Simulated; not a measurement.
# InS, LDA: a self-consistent calculation at fixed positions

Program: an electronic-structure code (development build), plane waves with its own PAW datasets. The cell is a known structure type with other elements put in, at an estimated volume. It was generated, and needn't be a real material.

## Input

Lengths are in Å, energies in eV and positions fractional. Keys for the starting density, mixing and convergence are left out.

```yaml
crystal:
  lattice:
    - [0.0, 2.825153, 2.825153]
    - [2.825153, 0.0, 2.825153]
    - [2.825153, 2.825153, 0.0]
  atoms:
    - { symbol: In, position: [0.0, 0.0, 0.0] }
    - { symbol: S, position: [0.5, 0.5, 0.5] }
kpoints:
  mp_grid: { grid: [6, 6, 6], shift: [0.0, 0.0, 0.0] }
magnetization:
  spin_polarized: false
scf:
  occupations: { method: methfessel_paxton, width: 0.0759 }
  lower_state_search: "off"
hamiltonian:
  pseudopotentials: { kind: paw }
  xc: lda
basis:
  ecutwfc: 420
```

## Result

- Free energy: -6327.5393 eV per cell, -3163.7696 eV per atom (its zero depends on the PAW datasets)
- Energy extrapolated to zero smearing: -6327.5390 eV per cell
- Valence electrons: 19
- k-points at the start of the run: 16
- Spin: not polarised

Electrons near each atom are the smooth valence density's integral over a sphere (radii in Å: In 1.40, S 1.32). The spheres may overlap, only waves up to 11 Å⁻¹ are summed, and the values aren't ionic charges.

| Atom | Electrons |
|---|---|
| In 1 | 11.35 |
| S 2 | 5.21 |

Long-wave Fourier components of the smooth valence density, as the integral over the cell of the density times exp(-iG·r), in electrons:

| h k l | d, Å | Re | Im |
|---|---|---|---|
| 0 0 1 | 3.262 | 5.08 | 0.00 |
| 0 1 0 | 3.262 | 5.08 | 0.00 |
| 1 0 0 | 3.262 | 5.08 | 0.00 |
| 1 1 1 | 3.262 | 5.08 | 0.00 |
| 0 1 1 | 2.825 | 9.48 | 0.00 |
| 1 0 1 | 2.825 | 9.48 | 0.00 |
| 1 1 0 | 2.825 | 9.48 | 0.00 |
| 0 1 -1 | 1.998 | 5.51 | 0.00 |
| 1 0 -1 | 1.998 | 5.51 | 0.00 |
| 1 1 2 | 1.998 | 5.51 | 0.00 |
| 1 2 1 | 1.998 | 5.51 | 0.00 |
| 1 -1 0 | 1.998 | 5.51 | 0.00 |
| 2 1 1 | 1.998 | 5.51 | 0.00 |
| 0 1 2 | 1.704 | 3.41 | 0.00 |

This state isn't known to be the ground state.
